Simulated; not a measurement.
# SeNa2, a composed functional: a self-consistent calculation at fixed positions

Program: an electronic-structure code (development build), plane waves with its own PAW datasets. The cell matches entry 1538738 of the Crystallography Open Database, at 1.035 times its volume per atom.

## Input

Lengths are in Å, energies in eV and positions fractional. Keys for the starting density, mixing and convergence are left out.

```yaml
crystal:
  lattice:
    - [0.0, 3.45118199, 3.45118199]
    - [3.45118199, 0.0, 3.45118199]
    - [3.45118199, 3.45118199, 0.0]
  atoms:
    - { symbol: Se, position: [0.0, 0.0, 0.0] }
    - { symbol: Na, position: [0.25, 0.25, 0.25] }
    - { symbol: Na, position: [0.75, 0.75, 0.75] }
kpoints:
  mp_grid: { grid: [5, 5, 5], shift: [0.0, 0.0, 0.0] }
magnetization:
  spin_polarized: false
scf:
  occupations: { method: gaussian, width: 0.0314 }
  lower_state_search: "off"
hamiltonian:
  pseudopotentials: { kind: paw }
  xc: { exchange: r2scan, correlation: pbesol }
basis:
  ecutwfc: 500
```

## Result

- Free energy: -8468.9652 eV per cell, -2822.9884 eV per atom (its zero depends on the PAW datasets)
- Energy extrapolated to zero smearing: -8468.9652 eV per cell
- Valence electrons: 34
- k-points at the start of the run: 10
- Spin: not polarised

Electrons near each atom are the smooth valence density's integral over a sphere (radii in Å: Se 1.40, Na 1.40). The spheres may overlap, only waves up to 11 Å⁻¹ are summed, and the values aren't ionic charges.

| Atom | Electrons |
|---|---|
| Se 1 | 15.06 |
| Na 2 | 8.23 |
| Na 3 | 8.23 |

Long-wave Fourier components of the smooth valence density, as its integral over the cell times exp(-iG·r), in electrons:

| h k l | d, Å | Re | Im |
|---|---|---|---|
| 0 0 1 | 3.985 | 12.9 | 0.00 |
| 0 1 0 | 3.985 | 12.9 | 0.00 |
| 1 0 0 | 3.985 | 12.9 | 0.00 |
| 1 1 1 | 3.985 | 12.9 | 0.00 |
| 0 1 1 | 3.451 | -2.06 | 0.00 |
| 1 0 1 | 3.451 | -2.06 | 0.00 |
| 1 1 0 | 3.451 | -2.06 | 0.00 |
| 0 1 -1 | 2.440 | 21.4 | 0.00 |
| 1 0 -1 | 2.440 | 21.4 | 0.00 |
| 1 1 2 | 2.440 | 21.4 | 0.00 |
| 1 2 1 | 2.440 | 21.4 | 0.00 |
| 1 -1 0 | 2.440 | 21.4 | 0.00 |
| 2 1 1 | 2.440 | 21.4 | 0.00 |
| 0 1 2 | 2.081 | 7.96 | 0.00 |

This state isn't known to be the ground state.
